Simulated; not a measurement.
# Ge2CuZn2, BLYP: a self-consistent calculation at fixed positions

Program: an electronic-structure code (development build), plane waves with its own PAW datasets. The cell is a known structure type with other elements put in, then strained and with its atoms displaced. It was generated, and needn't be a real material.

## Input

Lengths are in Å, energies in eV and positions fractional. Keys for the starting density, mixing and convergence are left out.

```yaml
crystal:
  lattice:
    - [-0.003291, 3.983877, 0.005535]
    - [3.944115, -0.003291, 0.037202]
    - [1.922474, 1.98316, -5.070575]
  atoms:
    - { symbol: Ge, position: [0.413431, 0.409805, 0.196127] }
    - { symbol: Ge, position: [0.597445, 0.628948, 0.767383] }
    - { symbol: Cu, position: [0.978204, 0.991021, 0.007547] }
    - { symbol: Zn, position: [0.748358, 0.249544, 0.508111] }
    - { symbol: Zn, position: [0.242962, 0.732431, 0.503822] }
kpoints:
  mp_grid: { grid: [5, 5, 4], shift: [0.0, 0.5, 0.0] }
magnetization:
  spin_polarized: false
scf:
  occupations: { method: gaussian, width: 0.0285 }
  lower_state_search: "off"
hamiltonian:
  pseudopotentials: { kind: paw }
  xc: blyp
basis:
  ecutwfc: 420
```

## Result

- Free energy: -21898.7307 eV per cell, -4379.7461 eV per atom (its zero depends on the PAW datasets)
- Energy extrapolated to zero smearing: -21898.7302 eV per cell
- Valence electrons: 71
- k-points at the start of the run: 51
- Spin: not polarised

Electrons near each atom are the smooth valence density's integral over a sphere (radii in Å: Ge 1.40, Cu 1.40, Zn 1.40). The spheres may overlap, only waves up to 11 Å⁻¹ are summed, and the values aren't ionic charges.

| Atom | Electrons |
|---|---|
| Ge 1 | 13.20 |
| Ge 2 | 13.41 |
| Cu 3 | 18.14 |
| Zn 4 | 11.51 |
| Zn 5 | 11.51 |

Long-wave Fourier components of the smooth valence density, as its integral over the cell times exp(-iG·r), in electrons:

| h k l | d, Å | Re | Im |
|---|---|---|---|
| 0 0 1 | 5.091 | 1.67 | 0.58 |
| 1 0 0 | 3.714 | -2.08 | 2.81 |
| 1 0 1 | 3.707 | -0.28 | 0.16 |
| 0 1 0 | 3.701 | -1.75 | 2.87 |
| 0 1 1 | 3.654 | 0.04 | 0.28 |
| 1 -1 0 | 2.805 | 16.3 | 3.25 |
| 1 1 1 | 2.800 | 16.4 | 0.55 |
| 0 1 -1 | 2.597 | 21.9 | -0.39 |
| 1 0 -1 | 2.587 | 19.4 | 1.59 |
| 1 0 2 | 2.580 | 23.2 | 2.31 |
| 0 1 2 | 2.549 | 19.6 | 0.28 |
| 0 0 2 | 2.546 | 13.2 | -6.04 |
| 1 1 0 | 2.470 | 32.9 | 3.01 |
| 1 -1 1 | 2.469 | 30.0 | -0.18 |

This state isn't known to be the ground state.
